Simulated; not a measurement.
# Pd4Sb4Se4, PBE: a self-consistent calculation at fixed positions

Program: an electronic-structure code (development build), plane waves with its own PAW datasets. The cell is disordered. It was generated, and needn't be a real material.

## Input

Lengths are in Å, energies in eV and positions fractional. Keys for the starting density, mixing and convergence are left out.

```yaml
crystal:
  lattice:
    - [7.220305, 0.015598, 0.268539]
    - [0.061207, 7.946799, -1.779642]
    - [1.036126, -0.04464, 4.774391]
  atoms:
    - { symbol: Pd, position: [0.311865, 0.807482, 0.149987] }
    - { symbol: Pd, position: [0.308339, 0.622871, 0.585333] }
    - { symbol: Pd, position: [0.692958, 0.9057, 0.137312] }
    - { symbol: Pd, position: [0.022866, 0.06822, 0.244812] }
    - { symbol: Sb, position: [0.703141, 0.704242, 0.561875] }
    - { symbol: Sb, position: [0.169946, 0.386497, 0.175404] }
    - { symbol: Sb, position: [0.463914, 0.036169, 0.769782] }
    - { symbol: Sb, position: [0.675679, 0.279254, 0.325864] }
    - { symbol: Se, position: [0.02028, 0.883664, 0.670267] }
    - { symbol: Se, position: [0.524594, 0.480306, 0.888688] }
    - { symbol: Se, position: [0.983324, 0.640591, 0.041435] }
    - { symbol: Se, position: [0.232769, 0.247848, 0.603899] }
kpoints:
  mp_grid: { grid: [3, 3, 4], shift: [0.5, 0.0, 0.5] }
magnetization:
  spin_polarized: false
scf:
  occupations: { method: fermi_dirac }
  lower_state_search: "off"
hamiltonian:
  pseudopotentials: { kind: paw }
  xc: pbe
basis:
  ecutwfc: 420
```

## Result

- Free energy: -75704.5607 eV per cell, -6308.7134 eV per atom (its zero depends on the PAW datasets)
- Energy extrapolated to zero smearing: -75704.4512 eV per cell
- Valence electrons: 196
- k-points at the start of the run: 18
- Spin: not polarised

Electrons near each atom are the smooth valence density's integral over a sphere (radii in Å: Pd 1.40, Sb 1.40, Se 1.40). The spheres may overlap, only waves up to 11 Å⁻¹ are summed, and the values aren't ionic charges.

| Atom | Electrons |
|---|---|
| Pd 1 | 17.12 |
| Pd 2 | 17.15 |
| Pd 3 | 17.17 |
| Pd 4 | 17.10 |
| Sb 5 | 13.01 |
| Sb 6 | 13.05 |
| Sb 7 | 12.92 |
| Sb 8 | 12.88 |
| Se 9 | 14.85 |
| Se 10 | 14.93 |
| Se 11 | 14.92 |
| Se 12 | 14.99 |

Long-wave Fourier components of the smooth valence density, as its integral over the cell times exp(-iG·r), in electrons:

| h k l | d, Å | Re | Im |
|---|---|---|---|
| 0 1 0 | 7.929 | 6.77 | 22.3 |
| 1 0 0 | 6.987 | -1.72 | -20.3 |
| 1 1 0 | 5.404 | 5.30 | 13.0 |
| 1 -1 0 | 5.093 | 19.3 | 8.67 |
| 0 0 1 | 4.608 | 2.83 | -10.3 |
| 0 1 -1 | 4.450 | 7.04 | 20.9 |
| 1 0 1 | 4.396 | 11.4 | -13.5 |
| 1 -1 1 | 4.177 | 4.96 | 13.4 |
| 0 2 0 | 3.964 | -4.96 | 4.40 |
| 0 1 1 | 3.639 | -8.41 | 0.24 |
| 1 1 1 | 3.580 | -14.0 | -0.79 |
| 1 2 0 | 3.540 | -10.1 | -0.69 |
| 2 0 0 | 3.493 | -3.86 | -18.5 |
| 1 0 -1 | 3.462 | -10.1 | 24.9 |

This state isn't known to be the ground state.
